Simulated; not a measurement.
# TiO3Ba, HSE06: a self-consistent calculation at fixed positions

Program: an electronic-structure code (development build), plane waves with its own PAW datasets. The cell matches entry 1525437 of the Crystallography Open Database, at 1.027 times its volume per atom.

## Input

Lengths are in Å, energies in eV and positions fractional. Keys for the starting density, mixing and convergence are left out.

```yaml
crystal:
  lattice:
    - [4.02686556, 0.0, 0.0]
    - [0.0, 4.02686556, 0.0]
    - [0.0, 0.0, 4.06066238]
  atoms:
    - { symbol: Ti, position: [0.5, 0.5, 0.51] }
    - { symbol: O, position: [0.5, 0.0, 0.479] }
    - { symbol: O, position: [0.0, 0.5, 0.479] }
    - { symbol: O, position: [0.5, 0.5, 0.978] }
    - { symbol: Ba, position: [0.0, 0.0, 0.0] }
kpoints:
  mp_grid: { grid: [2, 2, 2], shift: [0, 0, 0] }
magnetization:
  spin_polarized: false
scf:
  occupations: { method: cold, width: 0.0257 }
hamiltonian:
  pseudopotentials: { kind: paw }
  xc: hse06
basis:
  ecutwfc: 420
```

## Result

The hybrid ran on the mesh above. Its free energy and density were then corrected to a 5×5×5 mesh, by adding the change that a PBE run showed between the two meshes.

- Free energy: -10163.4523 eV per cell, -2032.6905 eV per atom (its zero depends on the PAW datasets)
- Valence electrons: 40
- k-points at the start of the run: 6
- Spin: not polarised

Electrons near each atom are the smooth valence density's integral over a sphere (radii in Å: Ti 1.40, O 0.95, Ba 1.40). The spheres may overlap, only waves up to 11 Å⁻¹ are summed, and the values aren't ionic charges.

| Atom | Electrons |
|---|---|
| Ti 1 | 11.51 |
| O 2 | 5.73 |
| O 3 | 5.73 |
| O 4 | 5.74 |
| Ba 5 | 7.42 |

Long-wave Fourier components of the smooth valence density, as its integral over the cell times exp(-iG·r), in electrons:

| h k l | d, Å | Re | Im |
|---|---|---|---|
| 0 0 1 | 4.061 | -8.44 | -0.09 |
| 0 1 0 | 4.027 | -8.48 | 0.00 |
| 1 0 0 | 4.027 | -8.48 | 0.00 |
| 0 1 1 | 2.859 | 5.54 | -1.06 |
| 0 1 -1 | 2.859 | 5.54 | 1.06 |
| 1 0 1 | 2.859 | 5.54 | -1.06 |
| 1 0 -1 | 2.859 | 5.54 | 1.06 |
| 1 1 0 | 2.847 | 5.47 | 0.00 |
| 1 -1 0 | 2.847 | 5.47 | 0.00 |
| 1 1 1 | 2.331 | 7.17 | 1.86 |
| 1 1 -1 | 2.331 | 7.17 | -1.86 |
| 1 -1 1 | 2.331 | 7.17 | 1.86 |
| 1 -1 -1 | 2.331 | 7.17 | -1.86 |
| 0 0 2 | 2.030 | 14.8 | 1.90 |

This state isn't known to be the ground state.
